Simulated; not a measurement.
# Fe4Sb4S4, r2SCAN: a self-consistent calculation at fixed positions

Program: an electronic-structure code (development build), plane waves with its own PAW datasets. The cell is strained, with displaced atoms. It was generated, and needn't be a real material.

## Input

Lengths are in Å, energies in eV and positions fractional. Keys for the starting density, mixing and convergence are left out.

```yaml
crystal:
  lattice:
    - [6.1221, -0.10123, -0.111089]
    - [-0.099716, 6.3052, 0.073452]
    - [2.203347, 0.03094, 5.418881]
  atoms:
    - { symbol: Fe, position: [0.735712, 0.00251, 0.296009] }
    - { symbol: Fe, position: [0.277468, 0.554461, 0.234407] }
    - { symbol: Fe, position: [0.311499, 0.966427, 0.701587] }
    - { symbol: Fe, position: [0.729036, 0.467208, 0.806934] }
    - { symbol: Sb, position: [0.184734, 0.138985, 0.142074] }
    - { symbol: Sb, position: [0.827979, 0.600141, 0.375883] }
    - { symbol: Sb, position: [0.837662, 0.899285, 0.888555] }
    - { symbol: Sb, position: [0.176981, 0.393302, 0.568857] }
    - { symbol: S, position: [0.653366, 0.186675, 0.663672] }
    - { symbol: S, position: [0.326833, 0.653463, 0.822029] }
    - { symbol: S, position: [0.339994, 0.868755, 0.326568] }
    - { symbol: S, position: [0.651893, 0.373688, 0.180551] }
kpoints:
  mp_grid: { grid: [3, 3, 4], shift: [0.0, 0.5, 0.5] }
magnetization:
  spin_polarized: false
scf:
  occupations: { method: gaussian, width: 0.087 }
  lower_state_search: "off"
hamiltonian:
  pseudopotentials: { kind: paw }
  xc: r2scan
basis:
  ecutwfc: 500
```

## Result

- Free energy: -47560.6708 eV per cell, -3963.3892 eV per atom (its zero depends on the PAW datasets)
- Energy extrapolated to zero smearing: -47560.6687 eV per cell
- Valence electrons: 148
- k-points at the start of the run: 18
- Spin: not polarised

Electrons near each atom are the smooth valence density's integral over a sphere (radii in Å: Fe 1.40, Sb 1.40, S 1.32). The spheres may overlap, only waves up to 11 Å⁻¹ are summed, and the values aren't ionic charges.

| Atom | Electrons |
|---|---|
| Fe 1 | 15.92 |
| Fe 2 | 16.59 |
| Fe 3 | 16.07 |
| Fe 4 | 16.26 |
| Sb 5 | 13.20 |
| Sb 6 | 13.31 |
| Sb 7 | 13.14 |
| Sb 8 | 13.51 |
| S 9 | 5.54 |
| S 10 | 5.46 |
| S 11 | 5.64 |
| S 12 | 5.61 |

Long-wave Fourier components of the smooth valence density, as its integral over the cell times exp(-iG·r), in electrons:

| h k l | d, Å | Re | Im |
|---|---|---|---|
| 0 1 0 | 6.301 | -2.04 | 1.76 |
| 1 0 0 | 5.710 | 1.96 | -0.33 |
| 0 0 1 | 5.457 | -5.31 | -6.21 |
| 1 0 1 | 4.931 | -3.39 | 2.07 |
| 1 -1 0 | 4.315 | 2.48 | 1.16 |
| 0 1 1 | 4.174 | 9.03 | 2.91 |
| 1 1 0 | 4.152 | -7.34 | -0.30 |
| 0 1 -1 | 4.078 | 6.82 | -1.52 |
| 1 -1 1 | 3.907 | 40.2 | -10.9 |
| 1 1 1 | 3.860 | 38.0 | 1.28 |
| 1 0 -1 | 3.383 | 3.58 | 9.03 |
| 0 2 0 | 3.151 | 45.4 | 2.68 |
| 1 -1 -1 | 3.028 | -11.4 | 2.35 |
| 2 0 1 | 3.015 | -2.69 | 7.13 |

This state isn't known to be the ground state.
